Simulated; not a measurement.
# Ba2O6MnWN, PBE with spin-orbit coupling: a self-consistent calculation at fixed positions

Program: an electronic-structure code (development build), plane waves with its own PAW datasets. The cell is a crystal's, with a point defect. It was generated, and needn't be a real material.

## Input

Lengths are in Å, energies in eV and positions fractional. Keys for the starting density, mixing and convergence are left out.

```yaml
crystal:
  lattice:
    - [-0.020108, 4.169765, 4.174867]
    - [4.168631, -0.010494, 4.165254]
    - [4.16494, 4.156461, -0.006803]
  atoms:
    - { symbol: Ba, position: [0.232739, 0.254905, 0.260147] }
    - { symbol: Ba, position: [0.74281, 0.754547, 0.749011] }
    - { symbol: O, position: [0.758304, 0.259115, 0.248225] }
    - { symbol: O, position: [0.254904, 0.731369, 0.263783] }
    - { symbol: O, position: [0.252991, 0.738712, 0.747236] }
    - { symbol: O, position: [0.767861, 0.240351, 0.743242] }
    - { symbol: O, position: [0.239628, 0.281513, 0.733287] }
    - { symbol: O, position: [0.758526, 0.758046, 0.23908] }
    - { symbol: Mn, position: [0.009485, 0.992726, 0.996494] }
    - { symbol: W, position: [0.503431, 0.50679, 0.502363] }
    - { symbol: "N", position: [0.299919, 0.934534, 0.052446] }
kpoints:
  mp_grid: { grid: [4, 4, 4], shift: [0.5, 0.5, 0.5] }
magnetization:
  noncollinear: true
  spin_orbit: true
scf:
  occupations: { method: methfessel_paxton, width: 0.0175 }
hamiltonian:
  pseudopotentials: { kind: paw_fr }
  xc: pbe
basis:
  ecutwfc: 420
```

## Result

- Free energy: -30007.5186 eV per cell, -2727.9562 eV per atom (its zero depends on the PAW datasets)
- Energy extrapolated to zero smearing: -30007.5186 eV per cell
- Valence electrons: 90
- k-points at the start of the run: 32
- Spin: spinor wavefunctions, with every site's spin moment under 0.01 μB

Electrons near each atom are the smooth valence density's integral over a sphere (radii in Å: Ba 1.40, O 0.95, Mn 1.40, W 1.40, N 1.02). The spheres may overlap, only waves up to 11 Å⁻¹ are summed, and the values aren't ionic charges.

| Atom | Electrons |
|---|---|
| Ba 1 | 7.42 |
| Ba 2 | 7.45 |
| O 3 | 5.62 |
| O 4 | 6.13 |
| O 5 | 5.66 |
| O 6 | 5.62 |
| O 7 | 5.63 |
| O 8 | 5.63 |
| Mn 9 | 15.23 |
| W 10 | 12.60 |
| N 11 | 5.76 |

Long-wave Fourier components of the smooth valence density, as its integral over the cell times exp(-iG·r), in electrons:

| h k l | d, Å | Re | Im |
|---|---|---|---|
| 1 0 0 | 4.835 | 2.60 | -4.38 |
| 0 1 0 | 4.820 | 4.40 | 2.55 |
| 0 0 1 | 4.814 | 4.96 | -0.73 |
| 1 1 1 | 4.804 | 0.55 | -3.09 |
| 0 1 1 | 4.177 | 24.9 | 1.33 |
| 1 1 0 | 4.173 | 21.2 | -4.20 |
| 1 0 1 | 4.168 | 18.7 | -2.90 |
| 1 -1 0 | 2.959 | 12.8 | 0.21 |
| 1 0 -1 | 2.958 | 14.8 | -2.73 |
| 2 1 1 | 2.950 | 12.3 | 1.54 |
| 0 1 -1 | 2.948 | 18.1 | 2.99 |
| 1 2 1 | 2.946 | 15.5 | -1.40 |
| 1 1 2 | 2.942 | 13.3 | -2.51 |
| 1 -1 -1 | 2.525 | 3.80 | -4.04 |

A later search on this cell and these settings reached a state 101 meV per atom lower, so the state above isn't the ground state.
